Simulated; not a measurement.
# B2Ni3Dy, r2SCAN: a self-consistent calculation at fixed positions

Program: an electronic-structure code (development build), plane waves with its own PAW datasets. The cell is a known structure type with other elements put in, at an estimated volume. It was generated, and needn't be a real material.

## Input

Lengths are in Å, energies in eV and positions fractional. Keys for the starting density, mixing and convergence are left out.

```yaml
crystal:
  lattice:
    - [2.633, 4.560489, 0.0]
    - [-2.633, 4.560489, 0.0]
    - [0.0, 0.0, 2.906077]
  atoms:
    - { symbol: B, position: [0.3333, 0.3334, 0.0] }
    - { symbol: B, position: [0.6666, 0.6667, 0.0] }
    - { symbol: Ni, position: [0.5, 0.5, 0.5] }
    - { symbol: Ni, position: [0.5, 0.0, 0.5] }
    - { symbol: Ni, position: [0.0, 0.5, 0.5] }
    - { symbol: Dy, position: [0.0, 0.0, 0.0] }
kpoints:
  mp_grid: { grid: [4, 4, 6], shift: [0.0, 0.0, 0.0] }
magnetization:
  spin_polarized: false
scf:
  occupations: { method: fermi_dirac }
  lower_state_search: "off"
hamiltonian:
  pseudopotentials: { kind: paw }
  xc: r2scan
basis:
  ecutwfc: 500
```

## Result

- Free energy: -28464.4873 eV per cell, -4744.0812 eV per atom (its zero depends on the PAW datasets)
- Energy extrapolated to zero smearing: -28464.3235 eV per cell
- Valence electrons: 80
- k-points at the start of the run: 28
- Spin: not polarised

Electrons near each atom are the smooth valence density's integral over a sphere (radii in Å: B 1.15, Ni 1.38, Dy 1.40). The spheres may overlap, only waves up to 11 Å⁻¹ are summed, and the values aren't ionic charges.

| Atom | Electrons |
|---|---|
| B 1 | 2.90 |
| B 2 | 2.90 |
| Ni 3 | 18.14 |
| Ni 4 | 18.14 |
| Ni 5 | 18.14 |
| Dy 6 | 18.01 |

Long-wave Fourier components of the smooth valence density, as its integral over the cell times exp(-iG·r), in electrons:

| h k l | d, Å | Re | Im |
|---|---|---|---|
| 0 1 0 | 4.561 | -2.05 | 0.00 |
| 1 0 0 | 4.561 | -2.05 | 0.00 |
| 1 1 0 | 4.561 | -2.05 | 0.00 |
| 0 0 1 | 2.906 | -25.3 | 0.00 |
| 1 -1 0 | 2.633 | 0.73 | 0.00 |
| 1 2 0 | 2.633 | 0.73 | 0.00 |
| 2 1 0 | 2.633 | 0.73 | 0.00 |
| 0 1 1 | 2.451 | 22.0 | 0.00 |
| 0 1 -1 | 2.451 | 22.0 | 0.00 |
| 1 0 1 | 2.451 | 22.0 | 0.00 |
| 1 0 -1 | 2.451 | 22.0 | 0.00 |
| 1 1 1 | 2.451 | 22.0 | 0.00 |
| 1 1 -1 | 2.451 | 22.0 | 0.00 |
| 0 2 0 | 2.280 | 43.9 | 0.00 |

A later search on this cell and these settings reached a state 51 meV per atom lower, so the state above isn't the ground state.
